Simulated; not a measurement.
# Tm2Cd4, PBE +U: a self-consistent calculation at fixed positions

Program: an electronic-structure code (development build), plane waves with its own PAW datasets. The cell matches entry 1524584 of the Crystallography Open Database, at 1.032 times its volume per atom.

## Input

Lengths are in Å, energies in eV and positions fractional. Keys for the starting density, mixing and convergence are left out.

```yaml
crystal:
  lattice:
    - [2.46583125, 4.27094099, 0.0]
    - [7.39749375, -4.27094099, 0.0]
    - [0.0, 0.0, 3.44913199]
  atoms:
    - { symbol: Tm, position: [0.0, 0.0, 0.0], spin: 2.0 }
    - { symbol: Tm, position: [0.5, 0.5, 0.0], spin: -2.0 }
    - { symbol: Cd, position: [0.0, 0.3333, 0.42], spin: 0.0 }
    - { symbol: Cd, position: [0.5, 0.8333, 0.42], spin: 0.0 }
    - { symbol: Cd, position: [0.0, 0.6667, 0.58], spin: 0.0 }
    - { symbol: Cd, position: [0.5, 0.1667, 0.58], spin: 0.0 }
kpoints:
  mp_grid: { grid: [4, 2, 5], shift: [0.5, 0.0, 0.0] }
magnetization:
  spin_polarized: true
scf:
  occupations: { method: methfessel_paxton, width: 0.027 }
hamiltonian:
  pseudopotentials: { kind: paw }
  xc: pbe
  hubbard:
    projectors: all-electron-ortho-atomic
    sites: [{ species: Tm, l: f, u_eff: 4.34 }]
basis:
  ecutwfc: 420
```

## Result

- Free energy: -58841.8037 eV per cell, -9806.9673 eV per atom (its zero depends on the PAW datasets)
- Energy extrapolated to zero smearing: -58841.8037 eV per cell
- Valence electrons: 126
- k-points at the start of the run: 20 (the crystal's symmetry wasn't imposed)
- Spin: collinear
- Total spin moment of the cell: about 0.0 μB

Electrons near each atom are the smooth valence density's integral over a sphere (radii in Å: Tm 1.40, Cd 1.40). The spheres may overlap, only waves up to 11 Å⁻¹ are summed, and the values aren't ionic charges. The spin moments are the program's own, from other spheres that don't overlap.

| Atom | Electrons | Spin moment, μB |
|---|---|---|
| Tm 1 | 20.93 | 1.06 |
| Tm 2 | 20.93 | -1.06 |
| Cd 3 | 18.82 | 0.00 |
| Cd 4 | 18.82 | 0.00 |
| Cd 5 | 18.82 | 0.00 |
| Cd 6 | 18.82 | 0.00 |

Long-wave Fourier components of the smooth valence density, as its integral over the cell times exp(-iG·r), in electrons:

| h k l | d, Å | Re | Im |
|---|---|---|---|
| 1 1 0 | 4.271 | 4.81 | 0.00 |
| 0 2 0 | 4.271 | 4.76 | 0.00 |
| 1 -1 0 | 4.271 | 4.81 | 0.00 |
| 0 0 1 | 3.449 | -17.5 | 0.00 |
| 0 2 1 | 2.683 | 72.0 | 0.00 |
| 0 2 -1 | 2.683 | 30.7 | 0.00 |
| 1 1 1 | 2.683 | 30.7 | 0.00 |
| 1 1 -1 | 2.683 | 72.0 | 0.00 |
| 1 -1 1 | 2.683 | 72.0 | 0.00 |
| 1 -1 -1 | 2.683 | 30.7 | 0.00 |
| 1 3 0 | 2.466 | 73.8 | 0.00 |
| 1 -3 0 | 2.466 | 73.8 | 0.00 |
| 2 0 0 | 2.466 | 73.9 | 0.00 |
| 2 2 0 | 2.135 | 5.16 | 0.00 |

This state isn't known to be the ground state. An open f shell has many self-consistent states, and a run often ends in a higher one.
